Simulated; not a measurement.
# Sn2Zr6, PBE with spin-orbit coupling: a self-consistent calculation at fixed positions

Program: an electronic-structure code (development build), plane waves with its own PAW datasets. The cell is a known structure type with other elements put in, at an estimated volume, with no exact symmetry. It was generated, and needn't be a real material.

## Input

Lengths are in Å, energies in eV and positions fractional. Keys for the starting density, mixing and convergence are left out.

```yaml
crystal:
  lattice:
    - [5.83069289, -0.03321471, -0.08030265]
    - [-0.03321471, 5.65013622, 0.02922622]
    - [-0.08030265, 0.02922622, 5.73962279]
  atoms:
    - { symbol: Sn, position: [0.051664, 0.997358, 0.086099] }
    - { symbol: Sn, position: [0.46973, 0.496111, 0.486584] }
    - { symbol: Zr, position: [0.253417, 0.004596, 0.467755] }
    - { symbol: Zr, position: [0.548671, 0.780233, 0.018039] }
    - { symbol: Zr, position: [0.758128, 0.015261, 0.475261] }
    - { symbol: Zr, position: [0.446569, 0.270748, 0.980622] }
    - { symbol: Zr, position: [0.047091, 0.485079, 0.690823] }
    - { symbol: Zr, position: [0.974603, 0.445901, 0.213814] }
kpoints:
  mp_grid: { grid: [3, 3, 3], shift: [0.5, 0.5, 0.0] }
magnetization:
  noncollinear: true
  spin_orbit: true
scf:
  occupations: { method: fermi_dirac }
hamiltonian:
  pseudopotentials: { kind: paw_fr }
  xc: pbe
basis:
  ecutwfc: 420
```

## Result

- Free energy: -37160.5505 eV per cell, -4645.0688 eV per atom (its zero depends on the PAW datasets)
- Energy extrapolated to zero smearing: -37160.3730 eV per cell
- Valence electrons: 100
- k-points at the start of the run: 14
- Spin: spinor wavefunctions, with every site's spin moment under 0.01 μB

Electrons near each atom are the smooth valence density's integral over a sphere (radii in Å: Sn 1.40, Zr 1.40). The spheres may overlap, only waves up to 11 Å⁻¹ are summed, and the values aren't ionic charges.

| Atom | Electrons |
|---|---|
| Sn 1 | 12.65 |
| Sn 2 | 12.42 |
| Zr 3 | 10.26 |
| Zr 4 | 10.02 |
| Zr 5 | 10.07 |
| Zr 6 | 10.12 |
| Zr 7 | 10.09 |
| Zr 8 | 10.16 |

Long-wave Fourier components of the smooth valence density, as its integral over the cell times exp(-iG·r), in electrons:

| h k l | d, Å | Re | Im |
|---|---|---|---|
| 1 0 0 | 5.829 | 0.35 | -7.69 |
| 0 0 1 | 5.738 | -2.81 | -10.9 |
| 0 1 0 | 5.650 | 1.15 | -5.57 |
| 1 0 -1 | 4.147 | 0.12 | 4.86 |
| 1 -1 0 | 4.080 | 8.68 | 3.51 |
| 0 1 1 | 4.046 | 4.74 | -6.67 |
| 1 1 0 | 4.034 | 0.22 | -2.46 |
| 1 0 1 | 4.034 | 3.78 | -4.78 |
| 0 1 -1 | 4.006 | 5.02 | 8.54 |
| 1 -1 -1 | 3.368 | 4.62 | 0.00 |
| 1 1 -1 | 3.319 | 1.91 | 0.64 |
| 1 -1 1 | 3.284 | 1.67 | -8.08 |
| 1 1 1 | 3.281 | -12.7 | -9.96 |
| 2 0 0 | 2.914 | 21.8 | -2.17 |

This state isn't known to be the ground state.
